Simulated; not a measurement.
# Be2Li2P2, PBE: a self-consistent calculation at fixed positions

Program: an electronic-structure code (development build), plane waves with its own PAW datasets. The cell is strained, with displaced atoms. It was generated, and needn't be a real material.

## Input

Lengths are in Å, energies in eV and positions fractional. Keys for the starting density, mixing and convergence are left out.

```yaml
crystal:
  lattice:
    - [3.709105, 0.015804, -0.023864]
    - [0.015804, 3.610594, -0.031263]
    - [-0.039798, -0.052136, 6.007787]
  atoms:
    - { symbol: Be, position: [0.996116, 0.992961, 0.004471] }
    - { symbol: Be, position: [0.504518, 0.515952, 0.018306] }
    - { symbol: Li, position: [0.507343, 0.010681, 0.678051] }
    - { symbol: Li, position: [0.009713, 0.519807, 0.346619] }
    - { symbol: P, position: [0.507533, 0.013057, 0.225276] }
    - { symbol: P, position: [0.968048, 0.510876, 0.772148] }
kpoints:
  mp_grid: { grid: [5, 5, 3], shift: [0.0, 0.0, 0.0] }
magnetization:
  spin_polarized: false
scf:
  occupations: { method: cold, width: 0.0144 }
  lower_state_search: "off"
hamiltonian:
  pseudopotentials: { kind: paw }
  xc: pbe
basis:
  ecutwfc: 420
```

## Result

- Free energy: -2109.6149 eV per cell, -351.6025 eV per atom (its zero depends on the PAW datasets)
- Energy extrapolated to zero smearing: -2109.6149 eV per cell
- Valence electrons: 20
- k-points at the start of the run: 38
- Spin: not polarised

Electrons near each atom are the smooth valence density's integral over a sphere (radii in Å: Be 1.31, Li 1.40, P 1.39). The spheres may overlap, only waves up to 11 Å⁻¹ are summed, and the values aren't ionic charges.

| Atom | Electrons |
|---|---|
| Be 1 | 2.09 |
| Be 2 | 2.12 |
| Li 3 | 2.79 |
| Li 4 | 2.76 |
| P 5 | 4.74 |
| P 6 | 4.66 |

Long-wave Fourier components of the smooth valence density, as the integral over the cell of the density times exp(-iG·r), in electrons:

| h k l | d, Å | Re | Im |
|---|---|---|---|
| 0 0 1 | 6.007 | 1.52 | 0.03 |
| 1 0 0 | 3.709 | -0.07 | 0.70 |
| 0 1 0 | 3.610 | 0.02 | 0.21 |
| 1 0 -1 | 3.174 | 0.21 | -0.73 |
| 1 0 1 | 3.138 | -0.79 | 0.94 |
| 0 1 -1 | 3.118 | 0.27 | 0.69 |
| 0 1 1 | 3.071 | 0.31 | -0.55 |
| 0 0 2 | 3.003 | -4.22 | 0.06 |
| 1 1 0 | 2.598 | -5.15 | 0.49 |
| 1 -1 0 | 2.576 | -5.08 | -0.50 |
| 1 1 -1 | 2.403 | 1.54 | -0.09 |
| 1 -1 1 | 2.370 | 1.99 | -0.08 |
| 1 1 1 | 2.366 | 2.10 | -0.42 |
| 1 -1 -1 | 2.365 | 1.67 | 0.16 |

This state isn't known to be the ground state.
